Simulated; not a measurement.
# Ca2CrF3, a composed functional: a self-consistent calculation at fixed positions

Program: an electronic-structure code (development build), plane waves with its own PAW datasets. The cell is a known structure type with other elements put in, at an estimated volume. It was generated, and needn't be a real material.

## Input

Lengths are in Å, energies in eV and positions fractional. Keys for the starting density, mixing and convergence are left out.

```yaml
crystal:
  lattice:
    - [0.0, 0.0, 3.32202071]
    - [0.0, -3.85207551, 0.0]
    - [6.23783514, 1.92603825, -1.66101035]
  atoms:
    - { symbol: Ca, position: [0.65, 0.15, 0.3] }
    - { symbol: Ca, position: [0.35, 0.85, 0.7] }
    - { symbol: Cr, position: [0.0, 0.5, 0.0] }
    - { symbol: F, position: [0.84, 0.34, 0.68] }
    - { symbol: F, position: [0.16, 0.66, 0.32] }
    - { symbol: F, position: [0.0, 0.0, 0.0] }
kpoints:
  mp_grid: { grid: [6, 5, 3], shift: [0.0, 0.0, 0.5] }
magnetization:
  spin_polarized: false
scf:
  occupations: { method: fermi_dirac }
  lower_state_search: "off"
hamiltonian:
  pseudopotentials: { kind: paw }
  xc:
    exchange: { pbe: { weight: 1.0, kappa: 1.045, mu: 0.107 } }
    correlation: lyp
basis:
  ecutwfc: 420
```

## Result

- Free energy: -9312.0899 eV per cell, -1552.0150 eV per atom (its zero depends on the PAW datasets)
- Energy extrapolated to zero smearing: -9311.9902 eV per cell
- Valence electrons: 55
- k-points at the start of the run: 46
- Spin: not polarised

Electrons near each atom are the smooth valence density's integral over a sphere (radii in Å: Ca 1.40, Cr 1.40, F 0.96). The spheres may overlap, only waves up to 11 Å⁻¹ are summed, and the values aren't ionic charges.

| Atom | Electrons |
|---|---|
| Ca 1 | 8.62 |
| Ca 2 | 8.62 |
| Cr 3 | 13.98 |
| F 4 | 6.72 |
| F 5 | 6.72 |
| F 6 | 6.79 |

Long-wave Fourier components of the smooth valence density, as its integral over the cell times exp(-iG·r), in electrons:

| h k l | d, Å | Re | Im |
|---|---|---|---|
| 0 0 1 | 6.238 | 8.49 | 0.00 |
| 0 1 0 | 3.681 | -3.52 | 0.00 |
| 0 1 -1 | 3.681 | -3.52 | 0.00 |
| 1 0 0 | 3.210 | 14.1 | 0.00 |
| 1 0 -1 | 3.210 | 14.1 | 0.00 |
| 0 0 2 | 3.119 | -1.14 | 0.00 |
| 0 1 -2 | 2.826 | -3.77 | 0.00 |
| 0 1 1 | 2.826 | -3.77 | 0.00 |
| 1 0 1 | 2.595 | 12.9 | 0.00 |
| 1 0 -2 | 2.595 | 12.9 | 0.00 |
| 1 1 -1 | 2.516 | -22.6 | 0.00 |
| 1 -1 0 | 2.516 | -22.6 | 0.00 |
| 1 1 0 | 2.333 | 3.58 | 0.00 |
| 1 1 -2 | 2.333 | 3.58 | 0.00 |

This state isn't known to be the ground state.
